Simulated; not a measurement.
# Hg2Cl2, PBE0: a self-consistent calculation at fixed positions

Program: an electronic-structure code (development build), plane waves with its own PAW datasets. The cell is strained, with displaced atoms. It was generated, and needn't be a real material.

## Input

Lengths are in Å, energies in eV and positions fractional. Keys for the starting density, mixing and convergence are left out.

```yaml
crystal:
  lattice:
    - [-0.146014, 4.565298, -0.008491]
    - [4.598199, -0.146014, 0.095051]
    - [2.110047, 2.220008, -5.545886]
  atoms:
    - { symbol: Hg, position: [0.117044, 0.140746, 0.768259] }
    - { symbol: Hg, position: [0.902691, 0.902665, 0.25988] }
    - { symbol: Cl, position: [0.350189, 0.319501, 0.305685] }
    - { symbol: Cl, position: [0.638895, 0.638053, 0.702319] }
kpoints:
  mp_grid: { grid: [3, 3, 2], shift: [0, 0, 0] }
magnetization:
  spin_polarized: false
scf:
  occupations: { method: gaussian, width: 0.0587 }
hamiltonian:
  pseudopotentials: { kind: paw }
  xc: pbe0
basis:
  ecutwfc: 420
```

## Result

The hybrid ran on the mesh above. Its free energy and density were then corrected to a 4×4×3 mesh, by adding the change that a PBE run showed between the two meshes.

- Free energy: -29790.4400 eV per cell, -7447.6100 eV per atom (its zero depends on the PAW datasets)
- Valence electrons: 54
- k-points at the start of the run: 10
- Spin: not polarised

Electrons near each atom are the smooth valence density's integral over a sphere (radii in Å: Hg 1.40, Cl 1.28). The spheres may overlap, only waves up to 11 Å⁻¹ are summed, and the values aren't ionic charges.

| Atom | Electrons |
|---|---|
| Hg 1 | 18.42 |
| Hg 2 | 18.43 |
| Cl 3 | 6.18 |
| Cl 4 | 6.19 |

Long-wave Fourier components of the smooth valence density, as the integral over the cell of the density times exp(-iG·r), in electrons:

| h k l | d, Å | Re | Im |
|---|---|---|---|
| 0 0 1 | 5.586 | -2.67 | 0.01 |
| 0 1 0 | 4.307 | 17.3 | -3.83 |
| 1 0 1 | 4.223 | 14.3 | -3.02 |
| 1 0 0 | 4.218 | 18.0 | -1.70 |
| 0 1 1 | 4.184 | 14.9 | -5.45 |
| 1 -1 0 | 3.342 | 35.0 | 1.22 |
| 1 1 1 | 3.136 | 32.0 | -6.19 |
| 0 1 -1 | 2.951 | -9.51 | 1.83 |
| 1 -1 1 | 2.908 | -3.78 | 0.37 |
| 1 0 2 | 2.886 | -11.0 | 4.17 |
| 1 0 -1 | 2.881 | -8.15 | -0.01 |
| 0 1 2 | 2.835 | -9.58 | 5.60 |
| 1 -1 -1 | 2.829 | 0.96 | 0.53 |
| 0 0 2 | 2.793 | -28.0 | 4.37 |

This state isn't known to be the ground state.
